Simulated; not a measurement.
# Ga2, a composed functional: a self-consistent calculation at fixed positions

Program: an electronic-structure code (development build), plane waves with its own PAW datasets. The system is an isolated atom, molecule or cluster in a periodic box.

## Input

Lengths are in Å, energies in eV and positions fractional. Keys for the starting density, mixing and convergence are left out.

```yaml
crystal:
  lattice:
    - [14.388393, 0.0, 0.0]
    - [0.0, 10.471702, 0.0]
    - [0.0, 0.0, 8.901801]
  atoms:
    - { symbol: Ga, position: [0.881789, 0.145299, 0.064962] }
    - { symbol: Ga, position: [0.696815, 0.068429, 0.029697] }
kpoints:
  mp_grid: { grid: [1, 1, 1], shift: [0.0, 0.0, 0.0] }
magnetization:
  spin_polarized: false
scf:
  occupations: { method: fermi_dirac, width: 0.1002 }
  lower_state_search: "off"
hamiltonian:
  pseudopotentials: { kind: paw }
  xc: { exchange: { rpw86: 0.39, rpbe: 0.61 }, correlation: pbe }
basis:
  ecutwfc: 420
```

## Result

- Free energy: -7593.2766 eV per cell, -3796.6383 eV per atom (its zero depends on the PAW datasets)
- Energy extrapolated to zero smearing: -7593.0949 eV per cell
- Valence electrons: 26
- k-points at the start of the run: 1
- Spin: not polarised

Electrons near each atom are the smooth valence density's integral over a sphere (radii in Å: Ga 1.40). The spheres may overlap, only waves up to 11 Å⁻¹ are summed, and the values aren't ionic charges.

| Atom | Electrons |
|---|---|
| Ga 1 | 11.56 |
| Ga 2 | 11.56 |

Long-wave Fourier components of the smooth valence density, as its integral over the cell times exp(-iG·r), in electrons:

| h k l | d, Å | Re | Im |
|---|---|---|---|
| 1 0 0 | 14.388 | 5.18 | 20.6 |
| 0 1 0 | 10.472 | 19.0 | -15.1 |
| 0 0 1 | 8.902 | 23.4 | -7.16 |
| 1 1 0 | 8.467 | 13.2 | 10.1 |
| 1 -1 0 | 8.467 | -9.49 | 21.0 |
| 1 0 1 | 7.570 | 9.59 | 15.8 |
| 1 0 -1 | 7.570 | -1.08 | 21.5 |
| 2 0 0 | 7.194 | -8.29 | 4.47 |
| 0 1 1 | 6.782 | 12.6 | -18.3 |
| 0 1 -1 | 6.782 | 21.9 | -8.60 |
| 1 1 1 | 6.135 | 12.9 | 4.79 |
| 1 1 -1 | 6.135 | 10.2 | 14.3 |
| 1 -1 1 | 6.135 | -2.66 | 20.8 |
| 1 -1 -1 | 6.135 | -15.0 | 17.0 |

This state isn't known to be the ground state.
